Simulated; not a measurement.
# Se4I4As4, PBE: a self-consistent calculation at fixed positions

Program: an electronic-structure code (development build), plane waves with its own PAW datasets. The cell is a slab in vacuum. It was generated, and needn't be a real material.

## Input

Lengths are in Å, energies in eV and positions fractional. Keys for the starting density, mixing and convergence are left out.

```yaml
crystal:
  lattice:
    - [9.026397, 0.0, 0.0]
    - [0.006848, 4.206357, 0.0]
    - [0.0, 0.0, 25.57434525]
  atoms:
    - { symbol: Se, position: [0.069582, 0.061233, 0.47276165] }
    - { symbol: Se, position: [0.341639, 0.491309, 0.53199292] }
    - { symbol: Se, position: [0.910542, 0.950132, 0.33053442] }
    - { symbol: Se, position: [0.537589, 0.472926, 0.66946558] }
    - { symbol: I, position: [0.273163, 0.466358, 0.36866158] }
    - { symbol: I, position: [0.140901, 0.994399, 0.63012212] }
    - { symbol: I, position: [0.687447, 0.524393, 0.43841558] }
    - { symbol: I, position: [0.726768, 0.984632, 0.5652467] }
    - { symbol: As, position: [0.323003, 0.13358, 0.46409902] }
    - { symbol: As, position: [0.089494, 0.630024, 0.54317578] }
    - { symbol: As, position: [0.63809, 0.851903, 0.35149151] }
    - { symbol: As, position: [0.799743, 0.348232, 0.65458778] }
kpoints:
  mp_grid: { grid: [2, 4, 1], shift: [0.0, 0.5, 0.0] }
magnetization:
  spin_polarized: false
scf:
  occupations: { method: fermi_dirac }
hamiltonian:
  pseudopotentials: { kind: paw }
  xc: pbe
basis:
  ecutwfc: 420
```

## Result

- Free energy: -71350.4635 eV per cell, -5945.8720 eV per atom (its zero depends on the PAW datasets)
- Energy extrapolated to zero smearing: -71350.3959 eV per cell
- Valence electrons: 192
- k-points at the start of the run: 4
- Spin: not polarised

Electrons near each atom are the smooth valence density's integral over a sphere (radii in Å: Se 1.40, I 1.40, As 1.40). The spheres may overlap, only waves up to 11 Å⁻¹ are summed, and the values aren't ionic charges.

| Atom | Electrons |
|---|---|
| Se 1 | 14.99 |
| Se 2 | 15.08 |
| Se 3 | 14.67 |
| Se 4 | 14.73 |
| I 5 | 15.01 |
| I 6 | 15.04 |
| I 7 | 15.02 |
| I 8 | 15.01 |
| As 9 | 13.98 |
| As 10 | 13.82 |
| As 11 | 13.60 |
| As 12 | 13.59 |

Long-wave Fourier components of the smooth valence density, as the integral over the cell of the density times exp(-iG·r), in electrons:

| h k l | d, Å | Re | Im |
|---|---|---|---|
| 0 0 1 | 25.574 | -147 | 1.71 |
| 0 0 2 | 12.787 | 49.1 | -2.21 |
| 1 0 0 | 9.026 | 3.83 | -1.08 |
| 0 0 3 | 8.525 | 24.0 | 1.70 |
| 1 0 1 | 8.512 | -5.61 | 7.33 |
| 1 0 -1 | 8.512 | -3.39 | 12.3 |
| 1 0 2 | 7.374 | 7.33 | -31.0 |
| 1 0 -2 | 7.374 | 3.86 | -21.2 |
| 0 0 4 | 6.394 | -28.2 | -1.43 |
| 1 0 3 | 6.198 | -6.72 | 48.5 |
| 1 0 -3 | 6.198 | -4.25 | 15.0 |
| 1 0 4 | 5.217 | 3.33 | -38.6 |
| 1 0 -4 | 5.217 | 4.58 | -2.70 |
| 0 0 5 | 5.115 | -14.1 | 1.95 |

This state isn't known to be the ground state.
